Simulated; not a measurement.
# Re4B8, a composed functional: a self-consistent calculation at fixed positions

Program: an electronic-structure code (development build), plane waves with its own PAW datasets. The cell is a slab in vacuum. It was generated, and needn't be a real material.

## Input

Lengths are in Å, energies in eV and positions fractional. Keys for the starting density, mixing and convergence are left out.

```yaml
crystal:
  lattice:
    - [2.923685, 0.0, 0.0]
    - [0.000228, 7.522382, 0.0]
    - [0.0, 0.0, 21.2195164]
  atoms:
    - { symbol: Re, position: [0.75582, 0.253108, 0.48055477] }
    - { symbol: Re, position: [0.244306, 0.248599, 0.59933186] }
    - { symbol: Re, position: [0.755118, 0.751182, 0.40057463] }
    - { symbol: Re, position: [0.259441, 0.747095, 0.52128655] }
    - { symbol: B, position: [0.75083, 0.549217, 0.4816106] }
    - { symbol: B, position: [0.256182, 0.547836, 0.59836019] }
    - { symbol: B, position: [0.743529, 0.052298, 0.40172907] }
    - { symbol: B, position: [0.250157, 0.049501, 0.5212823] }
    - { symbol: B, position: [0.745517, 0.95607, 0.48156044] }
    - { symbol: B, position: [0.255231, 0.946199, 0.59942537] }
    - { symbol: B, position: [0.751885, 0.451167, 0.40174352] }
    - { symbol: B, position: [0.252082, 0.454221, 0.5208105] }
kpoints:
  mp_grid: { grid: [6, 3, 1], shift: [0.5, 0.0, 0.0] }
magnetization:
  spin_polarized: false
scf:
  occupations: { method: fermi_dirac }
  lower_state_search: "off"
hamiltonian:
  pseudopotentials: { kind: paw }
  xc: { exchange: { rpbe: 0.18, slater: 0.82 }, correlation: pbe }
efield:
  axis: 3
  dipole_correction: true
basis:
  ecutwfc: 420
```

## Result

- Free energy: -43511.7015 eV per cell, -3625.9751 eV per atom (its zero depends on the PAW datasets)
- Energy extrapolated to zero smearing: -43511.6089 eV per cell
- Valence electrons: 84
- k-points at the start of the run: 9
- Spin: not polarised

Electrons near each atom are the smooth valence density's integral over a sphere (radii in Å: Re 1.40, B 1.15). The spheres may overlap, only waves up to 11 Å⁻¹ are summed, and the values aren't ionic charges.

| Atom | Electrons |
|---|---|
| Re 1 | 14.07 |
| Re 2 | 13.54 |
| Re 3 | 13.49 |
| Re 4 | 14.07 |
| B 5 | 3.36 |
| B 6 | 2.57 |
| B 7 | 2.50 |
| B 8 | 3.34 |
| B 9 | 3.29 |
| B 10 | 2.51 |
| B 11 | 2.51 |
| B 12 | 3.41 |

Long-wave Fourier components of the smooth valence density, as its integral over the cell times exp(-iG·r), in electrons:

| h k l | d, Å | Re | Im |
|---|---|---|---|
| 0 0 1 | 21.220 | -74.6 | 0.28 |
| 0 0 2 | 10.610 | 51.0 | -0.51 |
| 0 1 0 | 7.522 | -0.34 | -0.03 |
| 0 1 1 | 7.090 | 11.0 | 0.07 |
| 0 1 -1 | 7.090 | -10.2 | 0.04 |
| 0 0 3 | 7.073 | -23.5 | 0.66 |
| 0 1 2 | 6.136 | -16.0 | -0.13 |
| 0 1 -2 | 6.136 | 15.1 | -0.10 |
| 0 0 4 | 5.305 | 2.85 | -0.73 |
| 0 1 3 | 5.153 | 12.8 | 0.19 |
| 0 1 -3 | 5.153 | -11.7 | 0.21 |
| 0 1 4 | 4.335 | -2.73 | -0.23 |
| 0 1 -4 | 4.335 | 1.70 | -0.31 |
| 0 0 5 | 4.244 | 5.56 | 0.74 |

This state isn't known to be the ground state.
